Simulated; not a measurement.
# Zn3N2Sn2, PBE: a self-consistent calculation at fixed positions

Program: an electronic-structure code (development build), plane waves with its own PAW datasets. The cell is a slab in vacuum. It was generated, and needn't be a real material.

## Input

Lengths are in Å, energies in eV and positions fractional. Keys for the starting density, mixing and convergence are left out.

```yaml
crystal:
  lattice:
    - [5.238942, 0.0, 0.0]
    - [-2.643305, -4.426999, 0.0]
    - [0.0, 0.0, 20.04551175]
  atoms:
    - { symbol: Zn, position: [0.188589, 0.236126, 0.56917157] }
    - { symbol: Zn, position: [0.375208, 0.120991, 0.46043277] }
    - { symbol: Zn, position: [0.189383, 0.752127, 0.57596493] }
    - { symbol: "N", position: [0.778994, 0.337327, 0.42403507] }
    - { symbol: "N", position: [0.935335, 0.8686, 0.51374942] }
    - { symbol: Sn, position: [0.371397, 0.59191, 0.46899494] }
    - { symbol: Sn, position: [0.669603, 0.228229, 0.56589491] }
kpoints:
  mp_grid: { grid: [4, 4, 1], shift: [0.0, 0.0, 0.0] }
magnetization:
  spin_polarized: false
scf:
  occupations: { method: fermi_dirac }
  lower_state_search: "off"
hamiltonian:
  pseudopotentials: { kind: paw }
  xc: pbe
efield:
  axis: 3
  dipole_correction: true
basis:
  ecutwfc: 420
```

## Result

- Free energy: -22764.7275 eV per cell, -3252.1039 eV per atom (its zero depends on the PAW datasets)
- Energy extrapolated to zero smearing: -22764.6693 eV per cell
- Valence electrons: 74
- k-points at the start of the run: 10
- Spin: not polarised

Electrons near each atom are the smooth valence density's integral over a sphere (radii in Å: Zn 1.40, N 1.02, Sn 1.40). The spheres may overlap, only waves up to 11 Å⁻¹ are summed, and the values aren't ionic charges.

| Atom | Electrons |
|---|---|
| Zn 1 | 11.70 |
| Zn 2 | 11.71 |
| Zn 3 | 11.54 |
| N 4 | 4.35 |
| N 5 | 4.56 |
| Sn 6 | 12.22 |
| Sn 7 | 12.38 |

Long-wave Fourier components of the smooth valence density, as its integral over the cell times exp(-iG·r), in electrons:

| h k l | d, Å | Re | Im |
|---|---|---|---|
| 0 0 1 | 20.046 | -68.3 | 8.51 |
| 0 0 2 | 10.023 | 52.8 | -14.2 |
| 0 0 3 | 6.682 | -31.8 | 15.5 |
| 0 0 4 | 5.011 | 10.1 | -12.1 |
| 1 -1 0 | 4.519 | -8.00 | -7.51 |
| 1 0 0 | 4.498 | -7.37 | -18.0 |
| 0 1 0 | 4.427 | 1.45 | -12.0 |
| 1 -1 1 | 4.409 | 7.54 | 4.41 |
| 1 -1 -1 | 4.409 | 5.49 | 9.04 |
| 1 0 1 | 4.389 | 10.4 | 21.1 |
| 1 0 -1 | 4.389 | 4.28 | 12.6 |
| 0 1 1 | 4.323 | -0.19 | 12.8 |
| 0 1 -1 | 4.323 | -2.70 | 8.56 |
| 1 -1 2 | 4.120 | -4.34 | -0.58 |

This state isn't known to be the ground state.
